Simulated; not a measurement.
# N4Be4Ca2, PBE: a self-consistent calculation at fixed positions

Program: an electronic-structure code (development build), plane waves with its own PAW datasets. The cell is disordered. It was generated, and needn't be a real material.

## Input

Lengths are in Å, energies in eV and positions fractional. Keys for the starting density, mixing and convergence are left out.

```yaml
crystal:
  lattice:
    - [5.281809, -0.458442, 0.410232]
    - [0.00774, 4.005312, -0.440246]
    - [-0.211622, 0.037885, 5.218262]
  atoms:
    - { symbol: "N", position: [0.941858, 0.80537, 0.254624] }
    - { symbol: "N", position: [0.072748, 0.131566, 0.083046] }
    - { symbol: "N", position: [0.259794, 0.819013, 0.155444] }
    - { symbol: "N", position: [0.865943, 0.089453, 0.822108] }
    - { symbol: Be, position: [0.107252, 0.511874, 0.891987] }
    - { symbol: Be, position: [0.343304, 0.008233, 0.838896] }
    - { symbol: Be, position: [0.317873, 0.602276, 0.561188] }
    - { symbol: Be, position: [0.925785, 0.594421, 0.564986] }
    - { symbol: Ca, position: [0.621185, 0.557553, 0.959152] }
    - { symbol: Ca, position: [0.591168, 0.116421, 0.415783] }
kpoints:
  mp_grid: { grid: [4, 5, 4], shift: [0.0, 0.0, 0.0] }
magnetization:
  spin_polarized: false
scf:
  occupations: { method: fermi_dirac }
  lower_state_search: "off"
hamiltonian:
  pseudopotentials: { kind: paw }
  xc: pbe
basis:
  ecutwfc: 420
```

## Result

- Free energy: -5530.8509 eV per cell, -553.0851 eV per atom (its zero depends on the PAW datasets)
- Energy extrapolated to zero smearing: -5530.8005 eV per cell
- Valence electrons: 48
- k-points at the start of the run: 42
- Spin: not polarised

Electrons near each atom are the smooth valence density's integral over a sphere (radii in Å: N 1.02, Be 1.31, Ca 1.40). The spheres may overlap, only waves up to 11 Å⁻¹ are summed, and the values aren't ionic charges.

| Atom | Electrons |
|---|---|
| N 1 | 4.72 |
| N 2 | 4.71 |
| N 3 | 4.78 |
| N 4 | 4.61 |
| Be 5 | 2.45 |
| Be 6 | 2.26 |
| Be 7 | 2.01 |
| Be 8 | 2.01 |
| Ca 9 | 8.87 |
| Ca 10 | 8.76 |

Long-wave Fourier components of the smooth valence density, as the integral over the cell of the density times exp(-iG·r), in electrons:

| h k l | d, Å | Re | Im |
|---|---|---|---|
| 1 0 0 | 5.293 | -0.94 | 5.77 |
| 0 0 1 | 5.194 | 7.96 | -4.97 |
| 0 1 0 | 3.993 | 5.99 | 1.44 |
| 1 0 1 | 3.758 | 0.50 | -2.47 |
| 1 0 -1 | 3.658 | 7.18 | -0.31 |
| 1 -1 0 | 3.333 | 1.02 | -2.41 |
| 0 1 -1 | 3.329 | -8.02 | 8.42 |
| 1 1 0 | 3.059 | 7.06 | 0.13 |
| 0 1 1 | 3.024 | -0.95 | -1.23 |
| 1 -1 1 | 2.942 | 5.06 | 3.21 |
| 1 1 -1 | 2.708 | 3.17 | -13.0 |
| 1 -1 -1 | 2.686 | 14.7 | -2.12 |
| 2 0 0 | 2.647 | 2.83 | -5.94 |
| 0 0 2 | 2.597 | 2.58 | 4.08 |

This state isn't known to be the ground state.
